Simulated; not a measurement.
# OC3SH8, a composed functional: a self-consistent calculation at fixed positions

Program: an electronic-structure code (development build), plane waves with its own PAW datasets. The system is an isolated atom, molecule or cluster in a periodic box.

## Input

Lengths are in Å, energies in eV and positions fractional. Keys for the starting density, mixing and convergence are left out.

```yaml
crystal:
  lattice:
    - [12.134641, 0.0, 0.0]
    - [0.0, 11.698041, 0.0]
    - [0.0, 0.0, 12.020644]
  atoms:
    - { symbol: O, position: [0.599363459, 0.585918426, 0.633077428] }
    - { symbol: C, position: [0.569727058, 0.553544855, 0.53279514] }
    - { symbol: C, position: [0.445921316, 0.565364647, 0.500201986] }
    - { symbol: C, position: [0.410177349, 0.52836762, 0.395851156] }
    - { symbol: S, position: [0.397738098, 0.369684108, 0.393356831] }
    - { symbol: H, position: [0.665760932, 0.543227015, 0.662591209] }
    - { symbol: H, position: [0.581271687, 0.447324554, 0.528392916] }
    - { symbol: H, position: [0.616223735, 0.587742777, 0.469985187] }
    - { symbol: H, position: [0.402752683, 0.521261076, 0.580136822] }
    - { symbol: H, position: [0.431182045, 0.653286309, 0.515823569] }
    - { symbol: H, position: [0.476913968, 0.549741123, 0.337408791] }
    - { symbol: H, position: [0.334239068, 0.559893608, 0.368799201] }
    - { symbol: H, position: [0.496443912, 0.346713691, 0.347866611] }
kpoints:
  mp_grid: { grid: [1, 1, 1], shift: [0.0, 0.0, 0.0] }
magnetization:
  spin_polarized: false
scf:
  occupations: { method: fermi_dirac, width: 0.095 }
  lower_state_search: "off"
hamiltonian:
  pseudopotentials: { kind: paw }
  xc: { exchange: { rpbe: 0.45, pbe: 0.55 }, correlation: lda }
basis:
  ecutwfc: 420
```

## Result

- Free energy: -2398.5737 eV per cell, -184.5057 eV per atom (its zero depends on the PAW datasets)
- Energy extrapolated to zero smearing: -2398.5737 eV per cell
- Valence electrons: 32
- k-points at the start of the run: 1
- Spin: not polarised

Electrons near each atom are the smooth valence density's integral over a sphere (radii in Å: O 0.95, C 1.06, S 1.32, H 0.66). The spheres may overlap, only waves up to 11 Å⁻¹ are summed, and the values aren't ionic charges.

| Atom | Electrons |
|---|---|
| O 1 | 6.06 |
| C 2 | 5.00 |
| C 3 | 4.76 |
| C 4 | 4.72 |
| S 5 | 5.61 |
| H 6 | 0.94 |
| H 7 | 0.76 |
| H 8 | 1.00 |
| H 9 | 0.77 |
| H 10 | 0.94 |
| H 11 | 0.88 |
| H 12 | 0.95 |
| H 13 | 0.78 |

Long-wave Fourier components of the smooth valence density, as its integral over the cell times exp(-iG·r), in electrons:

| h k l | d, Å | Re | Im |
|---|---|---|---|
| 1 0 0 | 12.135 | -26.0 | -1.83 |
| 0 0 1 | 12.021 | -25.0 | -1.63 |
| 0 1 0 | 11.698 | -26.4 | 3.54 |
| 1 0 1 | 8.540 | 13.4 | 2.94 |
| 1 0 -1 | 8.540 | 27.6 | 0.25 |
| 1 1 0 | 8.422 | 17.8 | -2.11 |
| 1 -1 0 | 8.422 | 25.0 | 3.99 |
| 0 1 1 | 8.383 | 15.8 | -2.49 |
| 0 1 -1 | 8.383 | 25.7 | -3.89 |
| 1 1 1 | 6.897 | -4.92 | 0.90 |
| 1 1 -1 | 6.897 | -24.3 | 2.92 |
| 1 -1 1 | 6.897 | -17.6 | -3.89 |
| 1 -1 -1 | 6.897 | -21.3 | -3.46 |
| 2 0 0 | 6.067 | 12.0 | 2.36 |

This state isn't known to be the ground state.
